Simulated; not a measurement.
# S2BaSb2, a composed functional: a self-consistent calculation at fixed positions

Program: an electronic-structure code (development build), plane waves with its own PAW datasets. The cell is a known structure type with other elements put in, at an estimated volume. It was generated, and needn't be a real material.

## Input

Lengths are in Å, energies in eV and positions fractional. Keys for the starting density, mixing and convergence are left out.

```yaml
crystal:
  lattice:
    - [2.621934, 4.54132, 0.0]
    - [-2.621934, 4.54132, 0.0]
    - [0.0, 0.0, 5.672887]
  atoms:
    - { symbol: S, position: [0.3333, 0.3334, 0.1232] }
    - { symbol: S, position: [0.6667, 0.6666, 0.8768] }
    - { symbol: Ba, position: [0.0, 0.0, 0.0] }
    - { symbol: Sb, position: [0.3333, 0.3334, 0.468] }
    - { symbol: Sb, position: [0.6667, 0.6666, 0.532] }
kpoints:
  mp_grid: { grid: [4, 4, 3], shift: [0.0, 0.0, 0.0] }
magnetization:
  spin_polarized: false
scf:
  occupations: { method: fermi_dirac }
  lower_state_search: "off"
hamiltonian:
  pseudopotentials: { kind: paw }
  xc: { exchange: r2scan, correlation: pbe }
basis:
  ecutwfc: 500
```

## Result

- Free energy: -20773.4087 eV per cell, -4154.6817 eV per atom (its zero depends on the PAW datasets)
- Energy extrapolated to zero smearing: -20773.3920 eV per cell
- Valence electrons: 52
- k-points at the start of the run: 17
- Spin: not polarised

Electrons near each atom are the smooth valence density's integral over a sphere (radii in Å: S 1.32, Ba 1.40, Sb 1.40). The spheres may overlap, only waves up to 11 Å⁻¹ are summed, and the values aren't ionic charges.

| Atom | Electrons |
|---|---|
| S 1 | 5.96 |
| S 2 | 5.96 |
| Ba 3 | 7.37 |
| Sb 4 | 13.61 |
| Sb 5 | 13.61 |

Long-wave Fourier components of the smooth valence density, as its integral over the cell times exp(-iG·r), in electrons:

| h k l | d, Å | Re | Im |
|---|---|---|---|
| 0 0 1 | 5.673 | -10.7 | 0.00 |
| 0 1 0 | 4.541 | -10.0 | 0.00 |
| 1 0 0 | 4.541 | -10.0 | 0.00 |
| 1 1 0 | 4.541 | -10.0 | 0.00 |
| 0 1 1 | 3.545 | 4.27 | 0.00 |
| 0 1 -1 | 3.545 | 19.4 | 0.00 |
| 1 0 1 | 3.545 | 4.26 | 0.00 |
| 1 0 -1 | 3.545 | 19.4 | 0.00 |
| 1 1 1 | 3.545 | 19.4 | 0.00 |
| 1 1 -1 | 3.545 | 4.26 | 0.00 |
| 0 0 2 | 2.836 | 19.0 | 0.00 |
| 1 2 0 | 2.622 | 22.3 | 0.00 |
| 1 -1 0 | 2.622 | 22.3 | 0.00 |
| 2 1 0 | 2.622 | 22.3 | 0.00 |

This state isn't known to be the ground state.
